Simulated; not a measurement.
# Th2, PBE: a self-consistent calculation at fixed positions

Program: an electronic-structure code (development build), plane waves with its own PAW datasets. The cell is disordered. It was generated, and needn't be a real material.

## Input

Lengths are in Å, energies in eV and positions fractional. Keys for the starting density, mixing and convergence are left out.

```yaml
crystal:
  lattice:
    - [4.651212, 0.30088, -0.241398]
    - [-0.148018, 4.475467, 0.513904]
    - [0.233673, 0.278151, 3.534096]
  atoms:
    - { symbol: Th, position: [0.571595, 0.281665, 0.447514] }
    - { symbol: Th, position: [0.068516, 0.71875, 0.923377] }
kpoints:
  mp_grid: { grid: [4, 4, 5], shift: [0.5, 0.0, 0.5] }
magnetization:
  spin_polarized: false
scf:
  occupations: { method: fermi_dirac }
  lower_state_search: "off"
hamiltonian:
  pseudopotentials: { kind: paw }
  xc: pbe
basis:
  ecutwfc: 420
```

## Result

- Free energy: -26466.8021 eV per cell, -13233.4010 eV per atom (its zero depends on the PAW datasets)
- Energy extrapolated to zero smearing: -26466.7524 eV per cell
- Valence electrons: 24
- k-points at the start of the run: 40
- Spin: not polarised

Electrons near each atom are the smooth valence density's integral over a sphere (radii in Å: Th 1.40). The spheres may overlap, only waves up to 11 Å⁻¹ are summed, and the values aren't ionic charges.

| Atom | Electrons |
|---|---|
| Th 1 | 8.57 |
| Th 2 | 8.57 |

Long-wave Fourier components of the smooth valence density, as its integral over the cell times exp(-iG·r), in electrons:

| h k l | d, Å | Re | Im |
|---|---|---|---|
| 1 0 0 | 4.665 | 0.06 | 0.13 |
| 0 1 0 | 4.425 | -2.74 | 0.00 |
| 0 0 1 | 3.488 | -0.28 | 0.66 |
| 1 1 0 | 3.247 | 3.63 | 7.68 |
| 1 -1 0 | 3.175 | -3.47 | -7.39 |
| 0 1 1 | 3.031 | -2.90 | 6.77 |
| 1 0 1 | 2.813 | 6.40 | -0.22 |
| 1 0 -1 | 2.774 | 4.12 | -4.65 |
| 1 1 1 | 2.575 | -1.42 | 0.05 |
| 0 1 -1 | 2.518 | 1.90 | 4.42 |
| 1 -1 -1 | 2.510 | -0.82 | 0.92 |
| 2 0 0 | 2.333 | 2.48 | -3.00 |
| 1 1 -1 | 2.218 | -0.26 | 0.29 |
| 1 -1 1 | 2.214 | -0.34 | 0.01 |

This state isn't known to be the ground state.
